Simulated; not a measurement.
# Hg4Se4Ir4Cl4, a composed functional: a self-consistent calculation at fixed positions

Program: an electronic-structure code (development build), plane waves with its own PAW datasets. The cell is a known structure type with other elements put in, at an estimated volume. It was generated, and needn't be a real material.

## Input

Lengths are in Å, energies in eV and positions fractional. Keys for the starting density, mixing and convergence are left out.

```yaml
crystal:
  lattice:
    - [7.029458, 0.0, 0.0]
    - [0.0, 12.912342, 0.0]
    - [0.0, 0.0, 4.304688]
  atoms:
    - { symbol: Hg, position: [0.10824, 0.2606, 0.0] }
    - { symbol: Hg, position: [0.89176, 0.7394, 0.0] }
    - { symbol: Hg, position: [0.60824, 0.2394, 0.0] }
    - { symbol: Hg, position: [0.39176, 0.7606, 0.0] }
    - { symbol: Se, position: [0.3394, 0.1118, 0.0] }
    - { symbol: Se, position: [0.6606, 0.8882, 0.0] }
    - { symbol: Se, position: [0.8394, 0.3882, 0.0] }
    - { symbol: Se, position: [0.1606, 0.6118, 0.0] }
    - { symbol: Ir, position: [0.2445, 0.0461, 0.5] }
    - { symbol: Ir, position: [0.7555, 0.9539, 0.5] }
    - { symbol: Ir, position: [0.7445, 0.4539, 0.5] }
    - { symbol: Ir, position: [0.2555, 0.5461, 0.5] }
    - { symbol: Cl, position: [0.3545, 0.3767, 0.5] }
    - { symbol: Cl, position: [0.6455, 0.6233, 0.5] }
    - { symbol: Cl, position: [0.8545, 0.1233, 0.5] }
    - { symbol: Cl, position: [0.1455, 0.8767, 0.5] }
kpoints:
  mp_grid: { grid: [3, 2, 4], shift: [0.0, 0.5, 0.0] }
magnetization:
  spin_polarized: false
scf:
  occupations: { method: gaussian, width: 0.2998 }
  lower_state_search: "off"
hamiltonian:
  pseudopotentials: { kind: paw }
  xc: { exchange: rpw86, correlation: pbe }
basis:
  ecutwfc: 420
```

## Result

- Free energy: -130012.6246 eV per cell, -8125.7890 eV per atom (its zero depends on the PAW datasets)
- Energy extrapolated to zero smearing: -130012.2991 eV per cell
- Valence electrons: 240
- k-points at the start of the run: 6
- Spin: not polarised

Electrons near each atom are the smooth valence density's integral over a sphere (radii in Å: Hg 1.40, Se 1.40, Ir 1.40, Cl 1.28). The spheres may overlap, only waves up to 11 Å⁻¹ are summed, and the values aren't ionic charges.

| Atom | Electrons |
|---|---|
| Hg 1 | 18.61 |
| Hg 2 | 18.61 |
| Hg 3 | 18.61 |
| Hg 4 | 18.61 |
| Se 5 | 15.32 |
| Se 6 | 15.32 |
| Se 7 | 15.32 |
| Se 8 | 15.32 |
| Ir 9 | 15.86 |
| Ir 10 | 15.86 |
| Ir 11 | 15.86 |
| Ir 12 | 15.86 |
| Cl 13 | 6.25 |
| Cl 14 | 6.25 |
| Cl 15 | 6.25 |
| Cl 16 | 6.25 |

Long-wave Fourier components of the smooth valence density, as its integral over the cell times exp(-iG·r), in electrons:

| h k l | d, Å | Re | Im |
|---|---|---|---|
| 0 2 0 | 6.456 | -10.3 | 0.00 |
| 1 1 0 | 6.174 | -14.7 | 0.00 |
| 1 -1 0 | 6.174 | -14.7 | 0.00 |
| 1 2 0 | 4.755 | -52.1 | 0.00 |
| 1 -2 0 | 4.755 | 52.1 | 0.00 |
| 0 0 1 | 4.305 | 42.6 | 0.00 |
| 1 3 0 | 3.671 | 15.6 | 0.00 |
| 1 -3 0 | 3.671 | 15.6 | 0.00 |
| 0 2 1 | 3.582 | -87.2 | 0.00 |
| 0 2 -1 | 3.582 | -87.2 | 0.00 |
| 1 1 1 | 3.531 | -30.8 | 0.00 |
| 1 1 -1 | 3.531 | -30.8 | 0.00 |
| 1 -1 1 | 3.531 | -30.8 | 0.00 |
| 1 -1 -1 | 3.531 | -30.8 | 0.00 |

This state isn't known to be the ground state.
